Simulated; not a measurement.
# TiCl2, r2SCAN: a self-consistent calculation at fixed positions

Program: an electronic-structure code (development build), plane waves with its own PAW datasets. The system is an isolated atom, molecule or cluster in a periodic box.

## Input

Lengths are in Å, energies in eV and positions fractional. Keys for the starting density, mixing and convergence are left out.

```yaml
crystal:
  lattice:
    - [11.987618, 0.0, 0.0]
    - [0.0, 9.48726, 0.0]
    - [0.0, 0.0, 8.426236]
  atoms:
    - { symbol: Ti, position: [0.471702744, 0.59304196, 0.458201822], spin: 1 }
    - { symbol: Cl, position: [0.322075391, 0.40695804, 0.541798178] }
    - { symbol: Cl, position: [0.677924609, 0.494232233, 0.505801478] }
kpoints:
  mp_grid: { grid: [1, 1, 1], shift: [0.0, 0.0, 0.0] }
magnetization:
  spin_polarized: true
scf:
  occupations: { method: fermi_dirac, width: 0.0948 }
hamiltonian:
  pseudopotentials: { kind: paw }
  xc: r2scan
basis:
  ecutwfc: 500
```

## Result

- Free energy: -4672.3434 eV per cell, -1557.4478 eV per atom (its zero depends on the PAW datasets)
- Energy extrapolated to zero smearing: -4672.3430 eV per cell
- Valence electrons: 26
- k-points at the start of the run: 1
- Spin: collinear
- Total spin moment of the cell: about 2.0 μB

Electrons near each atom are the smooth valence density's integral over a sphere (radii in Å: Ti 1.40, Cl 1.28). The spheres may overlap, only waves up to 11 Å⁻¹ are summed, and the values aren't ionic charges. The spin moments are the program's own, from other spheres that don't overlap.

| Atom | Electrons | Spin moment, μB |
|---|---|---|
| Ti 1 | 10.30 | 1.60 |
| Cl 2 | 6.12 | -0.06 |
| Cl 3 | 6.11 | -0.06 |

Long-wave Fourier components of the smooth valence density, as its integral over the cell times exp(-iG·r), in electrons:

| h k l | d, Å | Re | Im |
|---|---|---|---|
| 1 0 0 | 11.988 | -16.9 | -1.88 |
| 0 1 0 | 9.487 | -21.5 | 1.78 |
| 0 0 1 | 8.426 | -23.3 | -0.70 |
| 1 1 0 | 7.439 | 11.7 | -3.23 |
| 1 -1 0 | 7.439 | 15.8 | 4.36 |
| 1 0 1 | 6.894 | 16.0 | 3.22 |
| 1 0 -1 | 6.894 | 14.4 | -0.18 |
| 0 1 1 | 6.300 | 21.6 | -1.16 |
| 0 1 -1 | 6.300 | 17.1 | -2.34 |
| 2 0 0 | 5.994 | 1.74 | 3.36 |
| 1 1 1 | 5.577 | -13.0 | 0.79 |
| 1 1 -1 | 5.577 | -8.40 | 5.49 |
| 1 -1 1 | 5.577 | -13.1 | -4.32 |
| 1 -1 -1 | 5.577 | -15.3 | -3.48 |

This state isn't known to be the ground state.
